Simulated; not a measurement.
# MnP, r2SCAN: a self-consistent calculation at fixed positions

Program: an electronic-structure code (development build), plane waves with its own PAW datasets. The cell is a known structure type with other elements put in, at an estimated volume. It was generated, and needn't be a real material.

## Input

Lengths are in Å, energies in eV and positions fractional. Keys for the starting density, mixing and convergence are left out.

```yaml
crystal:
  lattice:
    - [0.0, 2.72703471, 2.72703471]
    - [2.72703471, 0.0, 2.72703471]
    - [2.72703471, 2.72703471, 0.0]
  atoms:
    - { symbol: Mn, position: [0.0, 0.0, 0.0], spin: 4.0 }
    - { symbol: P, position: [0.25, 0.25, 0.25] }
kpoints:
  mp_grid: { grid: [6, 6, 6], shift: [0.0, 0.0, 0.0] }
magnetization:
  spin_polarized: true
scf:
  occupations: { method: gaussian, width: 0.0162 }
hamiltonian:
  pseudopotentials: { kind: paw }
  xc: r2scan
basis:
  ecutwfc: 500
```

## Result

- Free energy: -4663.5866 eV per cell, -2331.7933 eV per atom (its zero depends on the PAW datasets)
- Energy extrapolated to zero smearing: -4663.5865 eV per cell
- Valence electrons: 20
- k-points at the start of the run: 16
- Spin: collinear
- Total spin moment of the cell: about 4.0 μB

Electrons near each atom are the smooth valence density's integral over a sphere (radii in Å: Mn 1.40, P 1.39). The spheres may overlap, only waves up to 11 Å⁻¹ are summed, and the values aren't ionic charges. The spin moments are the program's own, from other spheres that don't overlap.

| Atom | Electrons | Spin moment, μB |
|---|---|---|
| Mn 1 | 14.34 | 3.75 |
| P 2 | 4.72 | -0.18 |

Long-wave Fourier components of the smooth valence density, as the integral over the cell of the density times exp(-iG·r), in electrons:

| h k l | d, Å | Re | Im |
|---|---|---|---|
| 1 1 1 | 3.149 | 10.6 | 2.01 |
| 0 0 1 | 3.149 | 10.6 | -2.01 |
| 0 1 0 | 3.149 | 10.6 | -2.01 |
| 1 0 0 | 3.149 | 10.6 | -2.01 |
| 0 1 1 | 2.727 | 8.29 | 0.00 |
| 1 0 1 | 2.727 | 8.29 | 0.00 |
| 1 1 0 | 2.727 | 8.29 | 0.00 |
| 0 1 -1 | 1.928 | 7.45 | 0.00 |
| 1 0 -1 | 1.928 | 7.45 | 0.00 |
| 1 1 2 | 1.928 | 7.45 | 0.00 |
| 1 2 1 | 1.928 | 7.45 | 0.00 |
| 1 -1 0 | 1.928 | 7.45 | 0.00 |
| 2 1 1 | 1.928 | 7.45 | 0.00 |
| 0 1 2 | 1.645 | 5.96 | -0.15 |

This state isn't known to be the ground state.
